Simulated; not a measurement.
# Sn4Lu4Au4, PBE: a self-consistent calculation at fixed positions

Program: an electronic-structure code (development build), plane waves with its own PAW datasets. The cell is strained, with displaced atoms. It was generated, and needn't be a real material.

## Input

Lengths are in Å, energies in eV and positions fractional. Keys for the starting density, mixing and convergence are left out.

```yaml
crystal:
  lattice:
    - [-3.237159, 0.002674, 3.312961]
    - [3.204093, -6.505342, 3.274546]
    - [3.192083, 6.49868, 3.273233]
  atoms:
    - { symbol: Sn, position: [0.014619, 0.01277, 0.000845] }
    - { symbol: Sn, position: [0.982418, 0.510305, 0.493668] }
    - { symbol: Sn, position: [0.467939, 0.017425, 0.52632] }
    - { symbol: Sn, position: [0.502549, 0.507943, 0.999052] }
    - { symbol: Lu, position: [0.971532, 0.251233, 0.764157] }
    - { symbol: Lu, position: [0.98465, 0.757052, 0.238837] }
    - { symbol: Lu, position: [0.495041, 0.276702, 0.262816] }
    - { symbol: Lu, position: [0.419221, 0.752944, 0.759078] }
    - { symbol: Au, position: [0.983633, 0.112182, 0.356566] }
    - { symbol: Au, position: [0.988977, 0.606497, 0.856201] }
    - { symbol: Au, position: [0.472829, 0.123103, 0.886664] }
    - { symbol: Au, position: [0.517482, 0.63245, 0.390127] }
kpoints:
  mp_grid: { grid: [4, 3, 3], shift: [0.5, 0.0, 0.5] }
magnetization:
  spin_polarized: false
scf:
  occupations: { method: fermi_dirac }
  lower_state_search: "off"
hamiltonian:
  pseudopotentials: { kind: paw }
  xc: pbe
basis:
  ecutwfc: 420
```

## Result

- Free energy: -135631.3176 eV per cell, -11302.6098 eV per atom (its zero depends on the PAW datasets)
- Energy extrapolated to zero smearing: -135631.2986 eV per cell
- Valence electrons: 232
- k-points at the start of the run: 18
- Spin: not polarised

Electrons near each atom are the smooth valence density's integral over a sphere (radii in Å: Sn 1.40, Lu 1.40, Au 1.40). The spheres may overlap, only waves up to 11 Å⁻¹ are summed, and the values aren't ionic charges.

| Atom | Electrons |
|---|---|
| Sn 1 | 12.49 |
| Sn 2 | 12.45 |
| Sn 3 | 12.37 |
| Sn 4 | 12.40 |
| Lu 5 | 22.98 |
| Lu 6 | 22.94 |
| Lu 7 | 22.97 |
| Lu 8 | 23.06 |
| Au 9 | 18.09 |
| Au 10 | 18.19 |
| Au 11 | 18.19 |
| Au 12 | 18.15 |

Long-wave Fourier components of the smooth valence density, as the integral over the cell of the density times exp(-iG·r), in electrons:

| h k l | d, Å | Re | Im |
|---|---|---|---|
| 0 1 0 | 7.489 | -2.31 | -0.42 |
| 0 0 1 | 7.479 | 3.01 | 1.90 |
| 0 1 -1 | 6.502 | 2.97 | -2.46 |
| 1 0 0 | 4.631 | 2.52 | -5.14 |
| 0 1 1 | 4.575 | 1.46 | -2.24 |
| 1 0 1 | 3.972 | 14.4 | -3.32 |
| 1 1 0 | 3.971 | 10.8 | -4.81 |
| 0 2 -1 | 3.920 | -8.14 | -1.05 |
| 0 1 -2 | 3.915 | -5.15 | 3.89 |
| 1 -1 0 | 3.907 | -4.60 | -8.32 |
| 1 0 -1 | 3.903 | -6.95 | -3.25 |
| 1 -1 1 | 3.774 | -34.0 | -68.3 |
| 1 1 -1 | 3.770 | -39.7 | 41.6 |
| 0 2 0 | 3.744 | -33.0 | -51.4 |

This state isn't known to be the ground state.
